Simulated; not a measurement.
# NaLa, PBEsol: a self-consistent calculation at fixed positions

Program: an electronic-structure code (development build), plane waves with its own PAW datasets. The cell is a known structure type with other elements put in, at an estimated volume. It was generated, and needn't be a real material.

## Input

Lengths are in Å, energies in eV and positions fractional. Keys for the starting density, mixing and convergence are left out.

```yaml
crystal:
  lattice:
    - [0.0, 3.083431, 3.083431]
    - [3.083431, 0.0, 3.083431]
    - [3.083431, 3.083431, 0.0]
  atoms:
    - { symbol: Na, position: [0.0, 0.0, 0.0] }
    - { symbol: La, position: [0.5, 0.5, 0.5] }
kpoints:
  mp_grid: { grid: [5, 5, 5], shift: [0.0, 0.0, 0.0] }
magnetization:
  spin_polarized: false
scf:
  occupations: { method: fermi_dirac, width: 0.0549 }
  lower_state_search: "off"
hamiltonian:
  pseudopotentials: { kind: paw }
  xc: pbesol
basis:
  ecutwfc: 420
```

## Result

- Free energy: -7635.4580 eV per cell, -3817.7290 eV per atom (its zero depends on the PAW datasets)
- Energy extrapolated to zero smearing: -7635.4469 eV per cell
- Valence electrons: 20
- k-points at the start of the run: 10
- Spin: not polarised

Electrons near each atom are the smooth valence density's integral over a sphere (radii in Å: Na 1.40, La 1.40). The spheres may overlap, only waves up to 11 Å⁻¹ are summed, and the values aren't ionic charges.

| Atom | Electrons |
|---|---|
| Na 1 | 8.56 |
| La 2 | 8.23 |

Long-wave Fourier components of the smooth valence density, as its integral over the cell times exp(-iG·r), in electrons:

| h k l | d, Å | Re | Im |
|---|---|---|---|
| 0 0 1 | 3.560 | 1.96 | 0.00 |
| 0 1 0 | 3.560 | 1.96 | 0.00 |
| 1 0 0 | 3.560 | 1.96 | 0.00 |
| 1 1 1 | 3.560 | 1.96 | 0.00 |
| 0 1 1 | 3.083 | 10.7 | 0.00 |
| 1 0 1 | 3.083 | 10.7 | 0.00 |
| 1 1 0 | 3.083 | 10.7 | 0.00 |
| 0 1 -1 | 2.180 | 7.60 | 0.00 |
| 1 0 -1 | 2.180 | 7.60 | 0.00 |
| 1 1 2 | 2.180 | 7.60 | 0.00 |
| 1 2 1 | 2.180 | 7.60 | 0.00 |
| 1 -1 0 | 2.180 | 7.60 | 0.00 |
| 2 1 1 | 2.180 | 7.60 | 0.00 |
| 0 1 2 | 1.859 | 3.98 | 0.00 |

This state isn't known to be the ground state.
